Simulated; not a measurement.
# As8Cl4, PBE: a self-consistent calculation at fixed positions

Program: an electronic-structure code (development build), plane waves with its own PAW datasets. The cell is a known structure type with other elements put in, at an estimated volume. It was generated, and needn't be a real material.

## Input

Lengths are in Å, energies in eV and positions fractional. Keys for the starting density, mixing and convergence are left out.

```yaml
crystal:
  lattice:
    - [5.997222, 0.0, 0.0]
    - [-2.998611, 5.19375, 0.0]
    - [0.0, 0.0, 9.733935]
  atoms:
    - { symbol: As, position: [0.833, 0.666, 0.25] }
    - { symbol: As, position: [0.167, 0.833, 0.75] }
    - { symbol: As, position: [0.334, 0.167, 0.25] }
    - { symbol: As, position: [0.167, 0.334, 0.75] }
    - { symbol: As, position: [0.833, 0.167, 0.25] }
    - { symbol: As, position: [0.666, 0.833, 0.75] }
    - { symbol: As, position: [0.0, 0.0, 0.0] }
    - { symbol: As, position: [0.0, 0.0, 0.5] }
    - { symbol: Cl, position: [0.3333, 0.6667, 0.0625] }
    - { symbol: Cl, position: [0.6666, 0.3333, 0.5625] }
    - { symbol: Cl, position: [0.3333, 0.6667, 0.4375] }
    - { symbol: Cl, position: [0.6667, 0.3334, 0.9375] }
kpoints:
  mp_grid: { grid: [4, 4, 2], shift: [0.0, 0.0, 0.5] }
magnetization:
  spin_polarized: false
scf:
  occupations: { method: fermi_dirac, width: 0.1128 }
  lower_state_search: "off"
hamiltonian:
  pseudopotentials: { kind: paw }
  xc: pbe
basis:
  ecutwfc: 420
```

## Result

- Free energy: -43161.6542 eV per cell, -3596.8045 eV per atom (its zero depends on the PAW datasets)
- Energy extrapolated to zero smearing: -43161.3636 eV per cell
- Valence electrons: 148
- k-points at the start of the run: 10
- Spin: not polarised

Electrons near each atom are the smooth valence density's integral over a sphere (radii in Å: As 1.40, Cl 1.28). The spheres may overlap, only waves up to 11 Å⁻¹ are summed, and the values aren't ionic charges.

| Atom | Electrons |
|---|---|
| As 1 | 13.49 |
| As 2 | 13.49 |
| As 3 | 13.49 |
| As 4 | 13.49 |
| As 5 | 13.49 |
| As 6 | 13.49 |
| As 7 | 13.49 |
| As 8 | 13.49 |
| Cl 9 | 6.05 |
| Cl 10 | 6.05 |
| Cl 11 | 6.05 |
| Cl 12 | 6.05 |

Long-wave Fourier components of the smooth valence density, as its integral over the cell times exp(-iG·r), in electrons:

| h k l | d, Å | Re | Im |
|---|---|---|---|
| 0 1 0 | 5.194 | 26.7 | 0.00 |
| 1 0 0 | 5.194 | 26.7 | 0.00 |
| 1 -1 0 | 5.194 | 26.7 | 0.00 |
| 0 0 2 | 4.867 | -34.3 | 0.00 |
| 0 1 1 | 4.582 | -14.2 | 0.00 |
| 0 1 -1 | 4.582 | 14.2 | 0.00 |
| 1 0 1 | 4.582 | 14.2 | 0.00 |
| 1 0 -1 | 4.582 | -14.2 | 0.00 |
| 1 -1 1 | 4.582 | -14.2 | 0.00 |
| 1 -1 -1 | 4.582 | 14.2 | 0.00 |
| 0 1 2 | 3.551 | 4.90 | 0.00 |
| 0 1 -2 | 3.551 | 4.90 | 0.00 |
| 1 0 2 | 3.551 | 4.90 | 0.00 |
| 1 0 -2 | 3.551 | 4.90 | 0.00 |

This state isn't known to be the ground state.
